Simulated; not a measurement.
# Eu2S4Si2, PBE: a self-consistent calculation at fixed positions

Program: an electronic-structure code (development build), plane waves with its own PAW datasets. The cell is a known structure type with other elements put in, at an estimated volume. It was generated, and needn't be a real material.

## Input

Lengths are in Å, energies in eV and positions fractional. Keys for the starting density, mixing and convergence are left out.

```yaml
crystal:
  lattice:
    - [1.96151645, 3.397446, 0.0]
    - [-1.96151645, 3.397446, 0.0]
    - [-3.9230329, 2.26495657, 14.84015963]
  atoms:
    - { symbol: Eu, position: [0.0, 0.0, 0.0] }
    - { symbol: Eu, position: [0.0, 0.0, 0.5] }
    - { symbol: S, position: [0.264, 0.472, 0.396] }
    - { symbol: S, position: [0.264, 0.472, 0.896] }
    - { symbol: S, position: [0.736, 0.528, 0.104] }
    - { symbol: S, position: [0.736, 0.528, 0.604] }
    - { symbol: Si, position: [0.5, 0.0, 0.25] }
    - { symbol: Si, position: [0.5, 0.0, 0.75] }
kpoints:
  mp_grid: { grid: [5, 6, 2], shift: [0.0, 0.0, 0.5] }
magnetization:
  spin_polarized: true
scf:
  occupations: { method: fermi_dirac }
hamiltonian:
  pseudopotentials: { kind: paw }
  xc: pbe
basis:
  ecutwfc: 420
```

## Result

- Free energy: -22417.5756 eV per cell, -2802.1969 eV per atom (its zero depends on the PAW datasets)
- Energy extrapolated to zero smearing: -22417.4469 eV per cell
- Valence electrons: 66
- k-points at the start of the run: 30
- Spin: collinear
- Total spin moment of the cell: about 13.8 μB

Electrons near each atom are the smooth valence density's integral over a sphere (radii in Å: Eu 1.40, S 1.32, Si 1.40). The spheres may overlap, only waves up to 11 Å⁻¹ are summed, and the values aren't ionic charges. The spin moments are the program's own, from other spheres that don't overlap.

| Atom | Electrons | Spin moment, μB |
|---|---|---|
| Eu 1 | 14.90 | 6.47 |
| Eu 2 | 14.90 | 6.47 |
| S 3 | 5.31 | -0.02 |
| S 4 | 5.31 | -0.02 |
| S 5 | 5.31 | -0.02 |
| S 6 | 5.31 | -0.02 |
| Si 7 | 2.43 | 0.15 |
| Si 8 | 2.43 | 0.15 |

Long-wave Fourier components of the smooth valence density, as its integral over the cell times exp(-iG·r), in electrons:

| h k l | d, Å | Re | Im |
|---|---|---|---|
| 0 0 2 | 7.420 | 29.5 | 0.00 |
| 0 0 4 | 3.710 | 13.4 | 0.00 |
| 0 1 2 | 3.359 | 17.7 | 0.00 |
| 1 1 0 | 3.359 | 17.7 | 0.00 |
| 1 0 0 | 3.359 | 17.7 | 0.00 |
| 0 1 0 | 3.249 | 11.1 | 0.00 |
| 1 1 2 | 3.249 | 11.1 | 0.00 |
| 1 0 -2 | 3.249 | 11.1 | 0.00 |
| 0 1 4 | 2.900 | 29.8 | 0.00 |
| 1 1 -2 | 2.900 | 29.8 | 0.00 |
| 1 0 2 | 2.900 | 29.8 | 0.00 |
| 0 1 -2 | 2.701 | 12.6 | 0.00 |
| 1 1 4 | 2.701 | 12.6 | 0.00 |
| 1 0 -4 | 2.701 | 12.6 | 0.00 |

This state isn't known to be the ground state.
